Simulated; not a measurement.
# F6Cr2K2, LDA: a self-consistent calculation at fixed positions

Program: an electronic-structure code (development build), plane waves with its own PAW datasets. The cell is strained, with displaced atoms. It was generated, and needn't be a real material.

## Input

Lengths are in Å, energies in eV and positions fractional. Keys for the starting density, mixing and convergence are left out.

```yaml
crystal:
  lattice:
    - [-3.01276, 3.004877, 4.008671]
    - [3.060181, -3.022007, 4.057374]
    - [2.95319, 2.962437, -4.021596]
  atoms:
    - { symbol: F, position: [0.751219, 0.24765, 0.493987] }
    - { symbol: F, position: [0.2667, 0.768619, 0.525114] }
    - { symbol: Cr, position: [0.51624, 0.000938, 0.515189] }
    - { symbol: Cr, position: [0.014411, 0.500871, 0.503092] }
    - { symbol: K, position: [0.228911, 0.265437, 0.994287] }
    - { symbol: K, position: [0.755835, 0.743086, 0.007252] }
    - { symbol: F, position: [0.724073, 0.229807, 0.954129] }
    - { symbol: F, position: [0.222235, 0.285069, 0.495051] }
    - { symbol: F, position: [0.263567, 0.759099, 0.03164] }
    - { symbol: F, position: [0.757931, 0.724539, 0.487132] }
kpoints:
  mp_grid: { grid: [4, 4, 4], shift: [0.0, 0.0, 0.0] }
magnetization:
  spin_polarized: false
scf:
  occupations: { method: fermi_dirac }
  lower_state_search: "off"
hamiltonian:
  pseudopotentials: { kind: paw }
  xc: lda
basis:
  ecutwfc: 420
```

## Result

- Free energy: -14404.2823 eV per cell, -1440.4282 eV per atom (its zero depends on the PAW datasets)
- Energy extrapolated to zero smearing: -14403.9917 eV per cell
- Valence electrons: 88
- k-points at the start of the run: 36
- Spin: not polarised

Electrons near each atom are the smooth valence density's integral over a sphere (radii in Å: F 0.96, Cr 1.40, K 1.40). The spheres may overlap, only waves up to 11 Å⁻¹ are summed, and the values aren't ionic charges.

| Atom | Electrons |
|---|---|
| F 1 | 6.68 |
| F 2 | 6.70 |
| Cr 3 | 13.71 |
| Cr 4 | 13.74 |
| K 5 | 7.82 |
| K 6 | 7.81 |
| F 7 | 6.71 |
| F 8 | 6.72 |
| F 9 | 6.67 |
| F 10 | 6.66 |

Long-wave Fourier components of the smooth valence density, as its integral over the cell times exp(-iG·r), in electrons:

| h k l | d, Å | Re | Im |
|---|---|---|---|
| 0 1 0 | 4.848 | -1.37 | 0.13 |
| 0 1 -1 | 4.806 | -0.90 | -0.99 |
| 1 0 -1 | 4.793 | -0.22 | 0.70 |
| 1 0 0 | 4.787 | 0.39 | 0.26 |
| 1 -1 0 | 4.278 | -22.6 | 4.10 |
| 0 0 1 | 4.194 | -22.0 | 1.78 |
| 1 1 -1 | 4.033 | 21.5 | -0.65 |
| 1 -1 -1 | 3.006 | 18.5 | 0.82 |
| 1 -1 1 | 2.983 | 18.2 | -4.86 |
| 0 2 -1 | 2.951 | -18.1 | -2.30 |
| 2 0 -1 | 2.918 | -17.5 | 1.31 |
| 1 1 0 | 2.914 | -17.7 | 0.95 |
| 1 1 -2 | 2.899 | -17.7 | 0.29 |
| 1 -2 0 | 2.575 | -8.03 | -0.70 |

This state isn't known to be the ground state.
